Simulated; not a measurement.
# Lu4O6Pr2, PBE: a self-consistent calculation at fixed positions

Program: an electronic-structure code (development build), plane waves with its own PAW datasets. The cell is a known structure type with other elements put in, at an estimated volume. It was generated, and needn't be a real material.

## Input

Lengths are in Å, energies in eV and positions fractional. Keys for the starting density, mixing and convergence are left out.

```yaml
crystal:
  lattice:
    - [5.31868679, 2.47387214, 0.0]
    - [5.31868679, -2.47387214, -3.88264088]
    - [0.0, 4.94774427, -3.88264088]
  atoms:
    - { symbol: Lu, position: [0.23925, 0.07975, 0.42025] }
    - { symbol: Lu, position: [0.73925, 0.57975, 0.92025] }
    - { symbol: Lu, position: [0.26075, 0.42025, 0.07975] }
    - { symbol: Lu, position: [0.76075, 0.92025, 0.57975] }
    - { symbol: O, position: [0.25, 0.75, 0.25] }
    - { symbol: O, position: [0.75, 0.25, 0.75] }
    - { symbol: O, position: [0.03535, 0.67845, 0.82155] }
    - { symbol: O, position: [0.53535, 0.17845, 0.32155] }
    - { symbol: O, position: [0.46465, 0.82155, 0.67845] }
    - { symbol: O, position: [0.96465, 0.32155, 0.17845] }
    - { symbol: Pr, position: [0.0, 0.0, 0.0], spin: 2.0 }
    - { symbol: Pr, position: [0.5, 0.5, 0.5], spin: 2.0 }
kpoints:
  mp_grid: { grid: [4, 3, 3], shift: [0.0, 0.5, 0.0] }
magnetization:
  spin_polarized: true
scf:
  occupations: { method: fermi_dirac }
hamiltonian:
  pseudopotentials: { kind: paw }
  xc: pbe
basis:
  ecutwfc: 420
```

## Result

- Free energy: -76219.2310 eV per cell, -6351.6026 eV per atom (its zero depends on the PAW datasets)
- Energy extrapolated to zero smearing: -76218.9777 eV per cell
- Valence electrons: 162
- k-points at the start of the run: 19 (the crystal's symmetry wasn't imposed)
- Spin: collinear
- Total spin moment of the cell: about 4.7 μB

Electrons near each atom are the smooth valence density's integral over a sphere (radii in Å: Lu 1.40, O 0.95, Pr 1.40). The spheres may overlap, only waves up to 11 Å⁻¹ are summed, and the values aren't ionic charges. The spin moments are the program's own, from other spheres that don't overlap.

| Atom | Electrons | Spin moment, μB |
|---|---|---|
| Lu 1 | 23.00 | 0.01 |
| Lu 2 | 23.00 | 0.01 |
| Lu 3 | 23.00 | 0.01 |
| Lu 4 | 23.00 | 0.01 |
| O 5 | 5.60 | -0.01 |
| O 6 | 5.60 | -0.01 |
| O 7 | 5.68 | -0.01 |
| O 8 | 5.69 | -0.01 |
| O 9 | 5.69 | -0.01 |
| O 10 | 5.68 | -0.01 |
| Pr 11 | 10.54 | 1.98 |
| Pr 12 | 10.54 | 1.98 |

Long-wave Fourier components of the smooth valence density, as its integral over the cell times exp(-iG·r), in electrons:

| h k l | d, Å | Re | Im |
|---|---|---|---|
| 1 1 0 | 5.319 | -11.3 | 0.00 |
| 1 0 1 | 4.486 | -24.4 | 0.00 |
| 0 1 -1 | 4.486 | -24.4 | 0.00 |
| 0 1 1 | 3.883 | -72.6 | 0.00 |
| 1 0 -1 | 3.136 | 55.0 | 0.00 |
| 1 2 1 | 3.136 | 55.0 | 0.00 |
| 1 -1 0 | 2.936 | 27.7 | 0.00 |
| 0 2 0 | 2.936 | 27.7 | 0.00 |
| 1 1 2 | 2.936 | 27.7 | 0.00 |
| 0 0 2 | 2.936 | 27.7 | 0.00 |
| 2 1 1 | 2.882 | 52.8 | 0.00 |
| 1 2 -1 | 2.882 | 52.7 | 0.00 |
| 2 2 0 | 2.659 | -38.3 | 0.00 |
| 1 -1 2 | 2.474 | 92.1 | 0.00 |

This state isn't known to be the ground state. An open f shell has many self-consistent states, and a run often ends in a higher one.
